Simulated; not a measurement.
# Ti4Ge4Nd4, PBE: a self-consistent calculation at fixed positions

Program: an electronic-structure code (development build), plane waves with its own PAW datasets. The cell matches entry 1526896 of the Crystallography Open Database, at 1.030 times its volume per atom.

## Input

Lengths are in Å, energies in eV and positions fractional. Keys for the starting density, mixing and convergence are left out.

```yaml
crystal:
  lattice:
    - [4.15015012, 0.0, 7.91254898]
    - [0.0, 4.15015012, 0.0]
    - [4.15015012, 0.0, -7.91254898]
  atoms:
    - { symbol: Ti, position: [0.375, 0.25, 0.375], spin: 1.0 }
    - { symbol: Ti, position: [0.875, 0.25, 0.875], spin: 1.0 }
    - { symbol: Ti, position: [0.125, 0.75, 0.125], spin: 1.0 }
    - { symbol: Ti, position: [0.625, 0.75, 0.625], spin: 1.0 }
    - { symbol: Ge, position: [0.2375, 0.25, 0.0125] }
    - { symbol: Ge, position: [0.7375, 0.25, 0.5125] }
    - { symbol: Ge, position: [0.2625, 0.75, 0.4875] }
    - { symbol: Ge, position: [0.7625, 0.75, 0.9875] }
    - { symbol: Nd, position: [0.451, 0.25, 0.799], spin: 3.0 }
    - { symbol: Nd, position: [0.951, 0.25, 0.299], spin: 3.0 }
    - { symbol: Nd, position: [0.049, 0.75, 0.701], spin: 3.0 }
    - { symbol: Nd, position: [0.549, 0.75, 0.201], spin: 3.0 }
kpoints:
  mp_grid: { grid: [3, 4, 3], shift: [0.0, 0.0, 0.0] }
magnetization:
  spin_polarized: true
scf:
  occupations: { method: fermi_dirac }
hamiltonian:
  pseudopotentials: { kind: paw }
  xc: pbe
basis:
  ecutwfc: 420
```

## Result

- Free energy: -56509.9343 eV per cell, -4709.1612 eV per atom (its zero depends on the PAW datasets)
- Energy extrapolated to zero smearing: -56509.5360 eV per cell
- Valence electrons: 160
- k-points at the start of the run: 19 (the crystal's symmetry wasn't imposed)
- Spin: collinear
- Total spin moment of the cell: about 16.1 μB

Electrons near each atom are the smooth valence density's integral over a sphere (radii in Å: Ti 1.40, Ge 1.40, Nd 1.40). The spheres may overlap, only waves up to 11 Å⁻¹ are summed, and the values aren't ionic charges. The spin moments are the program's own, from other spheres that don't overlap.

| Atom | Electrons | Spin moment, μB |
|---|---|---|
| Ti 1 | 10.88 | 0.14 |
| Ti 2 | 10.88 | 0.14 |
| Ti 3 | 10.88 | 0.14 |
| Ti 4 | 10.88 | 0.14 |
| Ge 5 | 13.12 | -0.04 |
| Ge 6 | 13.12 | -0.04 |
| Ge 7 | 13.12 | -0.04 |
| Ge 8 | 13.12 | -0.04 |
| Nd 9 | 11.59 | 3.39 |
| Nd 10 | 11.59 | 3.39 |
| Nd 11 | 11.59 | 3.39 |
| Nd 12 | 11.59 | 3.39 |

Long-wave Fourier components of the smooth valence density, as its integral over the cell times exp(-iG·r), in electrons:

| h k l | d, Å | Re | Im |
|---|---|---|---|
| 1 0 -1 | 7.912 | 24.0 | 0.00 |
| 2 0 -2 | 3.956 | -19.2 | 0.00 |
| 0 0 2 | 3.675 | 15.9 | 0.00 |
| 1 1 -1 | 3.675 | -15.9 | 0.00 |
| 1 -1 -1 | 3.675 | 15.9 | 0.00 |
| 2 0 0 | 3.675 | -15.9 | 0.00 |
| 1 1 1 | 2.935 | -35.5 | 0.00 |
| 1 -1 1 | 2.935 | 35.5 | 0.00 |
| 1 0 -3 | 2.864 | 34.8 | 0.00 |
| 2 1 -2 | 2.864 | -34.8 | 0.00 |
| 2 -1 -2 | 2.864 | 34.8 | 0.00 |
| 3 0 -1 | 2.864 | -34.8 | 0.00 |
| 0 1 2 | 2.752 | 34.8 | 0.00 |
| 0 1 -2 | 2.752 | -34.8 | 0.00 |

This state isn't known to be the ground state. An open f shell has many self-consistent states, and a run often ends in a higher one.
